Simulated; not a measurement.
# KErTe2, PBE: a self-consistent calculation at fixed positions

Program: an electronic-structure code (development build), plane waves with its own PAW datasets. The cell matches entry 2000778 of the Crystallography Open Database, at 0.979 times its volume per atom.

## Input

Lengths are in Å, energies in eV and positions fractional. Keys for the starting density, mixing and convergence are left out.

```yaml
crystal:
  lattice:
    - [2.189172, 3.791756, 0.0]
    - [-2.189172, 3.791756, 0.0]
    - [0.0, -2.527834, 8.031929]
  atoms:
    - { symbol: K, position: [0.5, 0.5, 0.5] }
    - { symbol: Er, position: [0.0, 0.0, 0.0] }
    - { symbol: Te, position: [0.26353, 0.26353, 0.79059] }
    - { symbol: Te, position: [0.73647, 0.73647, 0.20941] }
kpoints:
  mp_grid: { grid: [5, 5, 3], shift: [0.0, 0.0, 0.5] }
magnetization:
  spin_polarized: false
scf:
  occupations: { method: fermi_dirac }
  lower_state_search: "off"
hamiltonian:
  pseudopotentials: { kind: paw }
  xc: pbe
basis:
  ecutwfc: 420
```

## Result

- Free energy: -27588.8028 eV per cell, -6897.2007 eV per atom (its zero depends on the PAW datasets)
- Energy extrapolated to zero smearing: -27588.5142 eV per cell
- Valence electrons: 63
- k-points at the start of the run: 24
- Spin: not polarised

Electrons near each atom are the smooth valence density's integral over a sphere (radii in Å: K 1.40, Er 1.40, Te 1.40). The spheres may overlap, only waves up to 11 Å⁻¹ are summed, and the values aren't ionic charges.

| Atom | Electrons |
|---|---|
| K 1 | 7.86 |
| Er 2 | 19.97 |
| Te 3 | 14.23 |
| Te 4 | 14.23 |

Long-wave Fourier components of the smooth valence density, as its integral over the cell times exp(-iG·r), in electrons:

| h k l | d, Å | Re | Im |
|---|---|---|---|
| 0 0 1 | 8.032 | 19.8 | 0.00 |
| 0 0 2 | 4.016 | 2.72 | 0.00 |
| 1 1 -1 | 3.746 | 8.50 | 0.00 |
| 0 1 0 | 3.746 | 8.50 | 0.00 |
| 1 0 0 | 3.746 | 8.50 | 0.00 |
| 1 1 0 | 3.617 | 0.43 | 0.00 |
| 0 1 -1 | 3.617 | 0.43 | 0.00 |
| 1 0 -1 | 3.617 | 0.43 | 0.00 |
| 1 1 -2 | 3.209 | 39.3 | 0.00 |
| 0 1 1 | 3.209 | 39.3 | 0.00 |
| 1 0 1 | 3.209 | 39.3 | 0.00 |
| 0 1 -2 | 2.980 | 1.72 | 0.00 |
| 1 1 1 | 2.980 | 1.72 | 0.00 |
| 1 0 -2 | 2.980 | 1.72 | 0.00 |

This state isn't known to be the ground state.
